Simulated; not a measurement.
# Tl2Mg4, r2SCAN: a self-consistent calculation at fixed positions

Program: an electronic-structure code (development build), plane waves with its own PAW datasets. The cell is a known structure type with other elements put in, then strained and with its atoms displaced. It was generated, and needn't be a real material.

## Input

Lengths are in Å, energies in eV and positions fractional. Keys for the starting density, mixing and convergence are left out.

```yaml
crystal:
  lattice:
    - [-0.002692, 3.438564, 3.41824]
    - [3.391754, 0.017079, 3.398468]
    - [3.408217, 3.435255, 0.000617]
  atoms:
    - { symbol: Tl, position: [0.001212, 0.952761, 0.006069] }
    - { symbol: Tl, position: [0.199505, 0.294643, 0.275504] }
    - { symbol: Mg, position: [0.612028, 0.661782, 0.573298] }
    - { symbol: Mg, position: [0.143454, 0.632133, 0.655175] }
    - { symbol: Mg, position: [0.680044, 0.613246, 0.094279] }
    - { symbol: Mg, position: [0.653464, 0.112888, 0.613098] }
kpoints:
  mp_grid: { grid: [5, 5, 5], shift: [0.5, 0.5, 0.0] }
magnetization:
  spin_polarized: false
scf:
  occupations: { method: fermi_dirac, width: 0.0124 }
  lower_state_search: "off"
hamiltonian:
  pseudopotentials: { kind: paw }
  xc: r2scan
basis:
  ecutwfc: 500
```

## Result

- Free energy: -30609.8122 eV per cell, -5101.6354 eV per atom (its zero depends on the PAW datasets)
- Energy extrapolated to zero smearing: -30609.8114 eV per cell
- Valence electrons: 66
- k-points at the start of the run: 63
- Spin: not polarised

Electrons near each atom are the smooth valence density's integral over a sphere (radii in Å: Tl 1.40, Mg 1.40). The spheres may overlap, only waves up to 11 Å⁻¹ are summed, and the values aren't ionic charges.

| Atom | Electrons |
|---|---|
| Tl 1 | 11.99 |
| Tl 2 | 11.96 |
| Mg 3 | 10.00 |
| Mg 4 | 10.03 |
| Mg 5 | 9.99 |
| Mg 6 | 9.87 |

Long-wave Fourier components of the smooth valence density, as its integral over the cell times exp(-iG·r), in electrons:

| h k l | d, Å | Re | Im |
|---|---|---|---|
| 1 0 0 | 3.950 | 2.47 | 4.31 |
| 1 1 1 | 3.946 | -4.98 | 3.43 |
| 0 0 1 | 3.945 | -3.71 | 1.90 |
| 0 1 0 | 3.920 | -3.63 | 6.84 |
| 1 0 1 | 3.428 | 5.73 | -1.38 |
| 1 1 0 | 3.408 | -1.50 | 2.19 |
| 0 1 1 | 3.401 | -3.68 | 5.25 |
| 2 1 1 | 2.424 | 10.5 | -0.41 |
| 1 1 2 | 2.420 | 10.2 | -7.09 |
| 1 0 -1 | 2.414 | 10.5 | 2.20 |
| 0 1 -1 | 2.410 | 9.33 | -0.61 |
| 1 -1 0 | 2.410 | 8.79 | 2.78 |
| 1 2 1 | 2.401 | 8.86 | -1.75 |
| 2 1 2 | 2.069 | 9.95 | -10.4 |

This state isn't known to be the ground state.
